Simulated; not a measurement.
# Zn4Hg2Se6, PBE: a self-consistent calculation at fixed positions

Program: an electronic-structure code (development build), plane waves with its own PAW datasets. The cell is a known structure type with other elements put in, then strained and with its atoms displaced. It was generated, and needn't be a real material.

## Input

Lengths are in Å, energies in eV and positions fractional. Keys for the starting density, mixing and convergence are left out.

```yaml
crystal:
  lattice:
    - [7.411623, 0.037665, 0.192104]
    - [0.037665, 7.411065, 0.033945]
    - [0.13845, 0.024464, 5.205173]
  atoms:
    - { symbol: Zn, position: [0.001074, 0.981679, 0.032441] }
    - { symbol: Zn, position: [0.51814, 0.00273, 0.025073] }
    - { symbol: Zn, position: [0.982371, 0.510468, 0.024104] }
    - { symbol: Zn, position: [0.50466, 0.503162, 0.989093] }
    - { symbol: Hg, position: [0.333548, 0.678845, 0.353518] }
    - { symbol: Hg, position: [0.670311, 0.331847, 0.661556] }
    - { symbol: Se, position: [0.82259, 0.208329, 0.275508] }
    - { symbol: Se, position: [0.806575, 0.645738, 0.242235] }
    - { symbol: Se, position: [0.371525, 0.190576, 0.248535] }
    - { symbol: Se, position: [0.183695, 0.836042, 0.761447] }
    - { symbol: Se, position: [0.625256, 0.811242, 0.78586] }
    - { symbol: Se, position: [0.184338, 0.359528, 0.722844] }
kpoints:
  mp_grid: { grid: [3, 3, 4], shift: [0.5, 0.5, 0.5] }
magnetization:
  spin_polarized: false
scf:
  occupations: { method: fermi_dirac }
  lower_state_search: "off"
hamiltonian:
  pseudopotentials: { kind: paw }
  xc: pbe
basis:
  ecutwfc: 420
```

## Result

- Free energy: -73714.0603 eV per cell, -6142.8384 eV per atom (its zero depends on the PAW datasets)
- Energy extrapolated to zero smearing: -73713.9083 eV per cell
- Valence electrons: 184
- k-points at the start of the run: 18
- Spin: not polarised

Electrons near each atom are the smooth valence density's integral over a sphere (radii in Å: Zn 1.40, Hg 1.40, Se 1.40). The spheres may overlap, only waves up to 11 Å⁻¹ are summed, and the values aren't ionic charges.

| Atom | Electrons |
|---|---|
| Zn 1 | 11.22 |
| Zn 2 | 12.00 |
| Zn 3 | 11.79 |
| Zn 4 | 11.22 |
| Hg 5 | 18.56 |
| Hg 6 | 18.66 |
| Se 7 | 15.02 |
| Se 8 | 15.26 |
| Se 9 | 15.04 |
| Se 10 | 15.05 |
| Se 11 | 15.18 |
| Se 12 | 14.79 |

Long-wave Fourier components of the smooth valence density, as its integral over the cell times exp(-iG·r), in electrons:

| h k l | d, Å | Re | Im |
|---|---|---|---|
| 0 1 0 | 7.411 | -13.0 | 1.22 |
| 1 0 0 | 7.404 | -15.0 | 2.77 |
| 1 1 0 | 5.263 | 8.86 | -4.86 |
| 1 -1 0 | 5.212 | -11.7 | -4.04 |
| 0 0 1 | 5.200 | 22.4 | -4.03 |
| 1 0 1 | 4.364 | 12.0 | 2.78 |
| 0 1 1 | 4.274 | 5.66 | 7.32 |
| 0 1 -1 | 4.239 | 14.0 | 8.68 |
| 1 0 -1 | 4.154 | -1.98 | 7.56 |
| 1 1 1 | 3.782 | -17.6 | 3.70 |
| 1 -1 1 | 3.739 | 4.91 | -2.49 |
| 0 2 0 | 3.705 | -19.4 | 6.38 |
| 2 0 0 | 3.702 | -12.1 | -0.72 |
| 1 -1 -1 | 3.626 | 15.8 | -6.83 |

This state isn't known to be the ground state.
